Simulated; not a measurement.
# LaO, r2SCAN: a self-consistent calculation at fixed positions

Program: an electronic-structure code (development build), plane waves with its own PAW datasets. The cell is a known structure type with other elements put in, at an estimated volume. It was generated, and needn't be a real material.

## Input

Lengths are in Å, energies in eV and positions fractional. Keys for the starting density, mixing and convergence are left out.

```yaml
crystal:
  lattice:
    - [0.0, 2.561979, 2.561979]
    - [2.561979, 0.0, 2.561979]
    - [2.561979, 2.561979, 0.0]
  atoms:
    - { symbol: La, position: [0.0, 0.0, 0.0] }
    - { symbol: O, position: [0.5, 0.5, 0.5] }
kpoints:
  mp_grid: { grid: [6, 6, 6], shift: [0.0, 0.0, 0.0] }
magnetization:
  spin_polarized: false
scf:
  occupations: { method: fermi_dirac, width: 0.0501 }
  lower_state_search: "off"
hamiltonian:
  pseudopotentials: { kind: paw }
  xc: r2scan
basis:
  ecutwfc: 500
```

## Result

- Free energy: -6836.8143 eV per cell, -3418.4072 eV per atom (its zero depends on the PAW datasets)
- Energy extrapolated to zero smearing: -6836.8122 eV per cell
- Valence electrons: 17
- k-points at the start of the run: 16
- Spin: not polarised

Electrons near each atom are the smooth valence density's integral over a sphere (radii in Å: La 1.40, O 0.95). The spheres may overlap, only waves up to 11 Å⁻¹ are summed, and the values aren't ionic charges.

| Atom | Electrons |
|---|---|
| La 1 | 8.35 |
| O 2 | 5.69 |

Long-wave Fourier components of the smooth valence density, as its integral over the cell times exp(-iG·r), in electrons:

| h k l | d, Å | Re | Im |
|---|---|---|---|
| 0 0 1 | 2.958 | -0.56 | 0.00 |
| 0 1 0 | 2.958 | -0.56 | 0.00 |
| 1 0 0 | 2.958 | -0.56 | 0.00 |
| 1 1 1 | 2.958 | -0.56 | 0.00 |
| 0 1 1 | 2.562 | 6.98 | 0.00 |
| 1 0 1 | 2.562 | 6.98 | 0.00 |
| 1 1 0 | 2.562 | 6.98 | 0.00 |
| 0 1 -1 | 1.812 | 3.44 | 0.00 |
| 1 0 -1 | 1.812 | 3.44 | 0.00 |
| 1 1 2 | 1.812 | 3.44 | 0.00 |
| 1 2 1 | 1.812 | 3.44 | 0.00 |
| 1 -1 0 | 1.812 | 3.44 | 0.00 |
| 2 1 1 | 1.812 | 3.44 | 0.00 |
| 0 1 2 | 1.545 | -1.69 | 0.00 |

This state isn't known to be the ground state.
